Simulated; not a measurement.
# Hf4Rh4Sb4, r2SCAN: a self-consistent calculation at fixed positions

Program: an electronic-structure code (development build), plane waves with its own PAW datasets. The cell is a crystal's, with a point defect. It was generated, and needn't be a real material.

## Input

Lengths are in Å, energies in eV and positions fractional. Keys for the starting density, mixing and convergence are left out.

```yaml
crystal:
  lattice:
    - [7.061783, -0.002059, 0.003742]
    - [-0.001282, 4.402864, 0.000292]
    - [0.003965, 0.000497, 7.486185]
  atoms:
    - { symbol: Hf, position: [0.032535, 0.236225, 0.707959] }
    - { symbol: Hf, position: [0.506954, 0.785933, 0.21334] }
    - { symbol: Hf, position: [0.566601, 0.243702, 0.793622] }
    - { symbol: Hf, position: [0.999296, 0.73638, 0.31042] }
    - { symbol: Rh, position: [0.306073, 0.28725, 0.433438] }
    - { symbol: Rh, position: [0.206103, 0.777664, 0.908181] }
    - { symbol: Rh, position: [0.800452, 0.196095, 0.091627] }
    - { symbol: Sb, position: [0.699008, 0.76368, 0.606636] }
    - { symbol: Rh, position: [0.190846, 0.201495, 0.123301] }
    - { symbol: Sb, position: [0.303841, 0.750548, 0.570599] }
    - { symbol: Sb, position: [0.697588, 0.184166, 0.39977] }
    - { symbol: Sb, position: [0.812475, 0.728448, 0.915448] }
kpoints:
  mp_grid: { grid: [3, 4, 3], shift: [0.5, 0.5, 0.0] }
magnetization:
  spin_polarized: false
scf:
  occupations: { method: cold, width: 0.0268 }
  lower_state_search: "off"
hamiltonian:
  pseudopotentials: { kind: paw }
  xc: r2scan
basis:
  ecutwfc: 500
```

## Result

- Free energy: -114587.7627 eV per cell, -9548.9802 eV per atom (its zero depends on the PAW datasets)
- Energy extrapolated to zero smearing: -114587.7621 eV per cell
- Valence electrons: 232
- k-points at the start of the run: 18
- Spin: not polarised

Electrons near each atom are the smooth valence density's integral over a sphere (radii in Å: Hf 1.40, Rh 1.40, Sb 1.40). The spheres may overlap, only waves up to 11 Å⁻¹ are summed, and the values aren't ionic charges.

| Atom | Electrons |
|---|---|
| Hf 1 | 23.82 |
| Hf 2 | 23.89 |
| Hf 3 | 24.00 |
| Hf 4 | 23.82 |
| Rh 5 | 16.73 |
| Rh 6 | 16.32 |
| Rh 7 | 16.66 |
| Sb 8 | 13.81 |
| Rh 9 | 16.29 |
| Sb 10 | 13.65 |
| Sb 11 | 13.71 |
| Sb 12 | 13.61 |

Long-wave Fourier components of the smooth valence density, as the integral over the cell of the density times exp(-iG·r), in electrons:

| h k l | d, Å | Re | Im |
|---|---|---|---|
| 0 0 1 | 7.486 | -2.03 | -3.66 |
| 1 0 0 | 7.062 | 3.09 | 1.70 |
| 1 0 1 | 5.140 | 0.40 | 9.17 |
| 1 0 -1 | 5.134 | 9.07 | 7.15 |
| 0 1 0 | 4.403 | 17.5 | -2.63 |
| 0 1 1 | 3.795 | 33.2 | -6.58 |
| 0 1 -1 | 3.795 | -19.6 | 4.58 |
| 0 0 2 | 3.743 | -29.5 | 2.74 |
| 1 -1 0 | 3.737 | -6.21 | 5.66 |
| 1 1 0 | 3.735 | 0.07 | 3.93 |
| 2 0 0 | 3.531 | -0.91 | -21.7 |
| 1 -1 1 | 3.344 | -1.11 | -5.51 |
| 1 1 1 | 3.343 | 12.6 | 0.46 |
| 1 -1 -1 | 3.343 | -11.9 | -5.15 |

This state isn't known to be the ground state.
